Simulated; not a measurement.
# Fe6Os6Sc, a composed functional: a self-consistent calculation at fixed positions

Program: an electronic-structure code (development build), plane waves with its own PAW datasets. The cell is a known structure type with other elements put in, at an estimated volume. It was generated, and needn't be a real material.

## Input

Lengths are in Å, energies in eV and positions fractional. Keys for the starting density, mixing and convergence are left out.

```yaml
crystal:
  lattice:
    - [0.0, 0.0, 4.747874]
    - [3.99574, -4.081996, 2.373937]
    - [3.99574, 4.081996, -2.373937]
  atoms:
    - { symbol: Fe, position: [0.5, 0.757, 0.757] }
    - { symbol: Fe, position: [0.5, 0.243, 0.243] }
    - { symbol: Os, position: [0.335, 0.165, 0.835] }
    - { symbol: Os, position: [0.665, 0.835, 0.165] }
    - { symbol: Os, position: [0.0, 0.336, 0.336] }
    - { symbol: Os, position: [0.0, 0.664, 0.664] }
    - { symbol: Sc, position: [0.0, 0.0, 0.0] }
    - { symbol: Os, position: [0.345, 0.655, 0.345] }
    - { symbol: Os, position: [0.655, 0.345, 0.655] }
    - { symbol: Fe, position: [0.5, 0.0, 0.5] }
    - { symbol: Fe, position: [0.0, 0.0, 0.5] }
    - { symbol: Fe, position: [0.5, 0.5, 0.0] }
    - { symbol: Fe, position: [0.0, 0.5, 0.0] }
kpoints:
  mp_grid: { grid: [5, 3, 3], shift: [0.0, 0.5, 0.5] }
magnetization:
  spin_polarized: false
scf:
  occupations: { method: fermi_dirac, width: 0.0137 }
  lower_state_search: "off"
hamiltonian:
  pseudopotentials: { kind: paw }
  xc:
    exchange: { pbe: { weight: 1.0, kappa: 0.574, mu: 0.213 } }
    correlation: pbesol
basis:
  ecutwfc: 420
```

## Result

- Free energy: -97289.0462 eV per cell, -7483.7728 eV per atom (its zero depends on the PAW datasets)
- Energy extrapolated to zero smearing: -97289.0396 eV per cell
- Valence electrons: 203
- k-points at the start of the run: 16
- Spin: not polarised

Electrons near each atom are the smooth valence density's integral over a sphere (radii in Å: Fe 1.40, Os 1.40, Sc 1.40). The spheres may overlap, only waves up to 11 Å⁻¹ are summed, and the values aren't ionic charges.

| Atom | Electrons |
|---|---|
| Fe 1 | 17.11 |
| Fe 2 | 17.11 |
| Os 3 | 15.39 |
| Os 4 | 15.39 |
| Os 5 | 15.18 |
| Os 6 | 15.18 |
| Sc 7 | 10.12 |
| Os 8 | 15.33 |
| Os 9 | 15.33 |
| Fe 10 | 16.97 |
| Fe 11 | 16.97 |
| Fe 12 | 16.97 |
| Fe 13 | 16.97 |

Long-wave Fourier components of the smooth valence density, as its integral over the cell times exp(-iG·r), in electrons:

| h k l | d, Å | Re | Im |
|---|---|---|---|
| 0 0 1 | 5.711 | -4.77 | 0.00 |
| 0 1 0 | 5.711 | -4.77 | 0.00 |
| 1 0 0 | 4.104 | -20.2 | 0.00 |
| 1 1 -1 | 4.104 | -20.2 | 0.00 |
| 0 1 -1 | 4.082 | -15.0 | 0.00 |
| 1 0 -1 | 4.082 | -5.11 | 0.00 |
| 1 1 0 | 4.082 | -5.11 | 0.00 |
| 0 1 1 | 3.996 | -35.8 | 0.00 |
| 1 0 1 | 2.886 | -1.81 | 0.00 |
| 1 1 -2 | 2.886 | -1.80 | 0.00 |
| 1 2 -1 | 2.886 | -1.80 | 0.00 |
| 1 -1 0 | 2.886 | -1.81 | 0.00 |
| 1 0 -2 | 2.863 | 1.72 | 0.00 |
| 1 1 1 | 2.863 | 1.72 | 0.00 |

This state isn't known to be the ground state.
